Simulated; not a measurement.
# Si2Re, r2SCAN: a self-consistent calculation at fixed positions

Program: an electronic-structure code (development build), plane waves with its own PAW datasets. The cell matches entry 1534882 of the Crystallography Open Database, at 1.037 times its volume per atom.

## Input

Lengths are in Å, energies in eV and positions fractional. Keys for the starting density, mixing and convergence are left out.

```yaml
crystal:
  lattice:
    - [0.0, 3.182325, 0.0]
    - [3.16613, 0.0, 0.0]
    - [1.583065, 1.591163, -3.885291]
  atoms:
    - { symbol: Si, position: [0.339, 0.339, 0.322] }
    - { symbol: Si, position: [0.661, 0.661, 0.678] }
    - { symbol: Re, position: [0.0, 0.0, 0.0] }
kpoints:
  mp_grid: { grid: [6, 6, 5], shift: [0.5, 0.0, 0.0] }
magnetization:
  spin_polarized: false
scf:
  occupations: { method: fermi_dirac }
  lower_state_search: "off"
hamiltonian:
  pseudopotentials: { kind: paw }
  xc: r2scan
basis:
  ecutwfc: 500
```

## Result

- Free energy: -12159.3541 eV per cell, -4053.1180 eV per atom (its zero depends on the PAW datasets)
- Energy extrapolated to zero smearing: -12159.3309 eV per cell
- Valence electrons: 23
- k-points at the start of the run: 90
- Spin: not polarised

Electrons near each atom are the smooth valence density's integral over a sphere (radii in Å: Si 1.40, Re 1.40). The spheres may overlap, only waves up to 11 Å⁻¹ are summed, and the values aren't ionic charges.

| Atom | Electrons |
|---|---|
| Si 1 | 3.92 |
| Si 2 | 3.92 |
| Re 3 | 14.05 |

Long-wave Fourier components of the smooth valence density, as its integral over the cell times exp(-iG·r), in electrons:

| h k l | d, Å | Re | Im |
|---|---|---|---|
| 0 0 1 | 3.885 | 8.73 | 0.00 |
| 1 0 0 | 2.945 | 7.06 | 0.00 |
| 1 0 1 | 2.945 | 7.06 | 0.00 |
| 0 1 0 | 2.932 | 7.03 | 0.00 |
| 0 1 1 | 2.932 | 7.03 | 0.00 |
| 1 1 1 | 2.244 | 6.07 | 0.00 |
| 1 -1 0 | 2.244 | 6.06 | 0.00 |
| 1 0 2 | 2.009 | 4.53 | 0.00 |
| 1 0 -1 | 2.009 | 4.53 | 0.00 |
| 0 1 2 | 2.005 | 4.50 | 0.00 |
| 0 1 -1 | 2.005 | 4.50 | 0.00 |
| 1 1 2 | 1.944 | 4.28 | 0.00 |
| 1 -1 1 | 1.944 | 4.28 | 0.00 |
| 1 -1 -1 | 1.944 | 4.27 | 0.00 |

This state isn't known to be the ground state.
